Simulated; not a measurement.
# P8Na2Au2, r2SCAN: a self-consistent calculation at fixed positions

Program: an electronic-structure code (development build), plane waves with its own PAW datasets. The cell is a known structure type with other elements put in, at an estimated volume, with no exact symmetry. It was generated, and needn't be a real material.

## Input

Lengths are in Å, energies in eV and positions fractional. Keys for the starting density, mixing and convergence are left out.

```yaml
crystal:
  lattice:
    - [0.21851612, 6.45094833, -0.12898571]
    - [6.0992758, 0.21851612, 0.04294891]
    - [3.11895569, 3.45468507, -5.73657343]
  atoms:
    - { symbol: P, position: [0.806442, 0.314663, 0.730181] }
    - { symbol: P, position: [0.314892, 0.464499, 0.727972] }
    - { symbol: P, position: [0.452713, 0.960721, 0.727099] }
    - { symbol: P, position: [0.946998, 0.819615, 0.72741] }
    - { symbol: P, position: [0.692702, 0.540877, 0.275374] }
    - { symbol: P, position: [0.187919, 0.692359, 0.254638] }
    - { symbol: P, position: [0.03757, 0.195721, 0.271138] }
    - { symbol: P, position: [0.545809, 0.037842, 0.270357] }
    - { symbol: Na, position: [0.249615, 0.261165, 0.497119] }
    - { symbol: Na, position: [0.7535, 0.762011, 0.503453] }
    - { symbol: Au, position: [0.49273, 0.989315, 0.01207] }
    - { symbol: Au, position: [0.996675, 0.499225, 0.005894] }
kpoints:
  mp_grid: { grid: [3, 4, 3], shift: [0.0, 0.0, 0.0] }
magnetization:
  spin_polarized: false
scf:
  occupations: { method: cold, width: 0.0278 }
  lower_state_search: "off"
hamiltonian:
  pseudopotentials: { kind: paw }
  xc: r2scan
basis:
  ecutwfc: 500
```

## Result

- Free energy: -35364.9906 eV per cell, -2947.0825 eV per atom (its zero depends on the PAW datasets)
- Energy extrapolated to zero smearing: -35364.9904 eV per cell
- Valence electrons: 96
- k-points at the start of the run: 19
- Spin: not polarised

Electrons near each atom are the smooth valence density's integral over a sphere (radii in Å: P 1.39, Na 1.40, Au 1.40). The spheres may overlap, only waves up to 11 Å⁻¹ are summed, and the values aren't ionic charges.

| Atom | Electrons |
|---|---|
| P 1 | 4.33 |
| P 2 | 4.54 |
| P 3 | 4.29 |
| P 4 | 4.31 |
| P 5 | 4.68 |
| P 6 | 4.58 |
| P 7 | 4.53 |
| P 8 | 4.38 |
| Na 9 | 8.72 |
| Na 10 | 8.78 |
| Au 11 | 18.53 |
| Au 12 | 18.77 |

Long-wave Fourier components of the smooth valence density, as its integral over the cell times exp(-iG·r), in electrons:

| h k l | d, Å | Re | Im |
|---|---|---|---|
| 1 0 1 | 5.704 | -0.35 | -0.61 |
| 0 0 1 | 5.689 | 12.7 | -1.85 |
| 1 0 0 | 5.503 | 0.14 | 0.02 |
| 0 1 0 | 5.404 | 0.06 | 1.09 |
| 0 1 1 | 5.332 | -0.38 | 0.75 |
| 1 1 1 | 4.586 | -19.6 | -1.16 |
| 1 -1 0 | 4.275 | -18.9 | 1.13 |
| 1 1 2 | 3.601 | -40.0 | 2.07 |
| 1 1 0 | 3.540 | -39.9 | -0.74 |
| 1 -1 1 | 3.484 | -39.8 | 1.12 |
| 1 -1 -1 | 3.355 | -39.3 | -2.62 |
| 1 0 2 | 3.329 | 0.26 | 0.42 |
| 0 1 -1 | 3.243 | 0.03 | 1.31 |
| 2 0 1 | 3.217 | 28.6 | -0.41 |

This state isn't known to be the ground state.
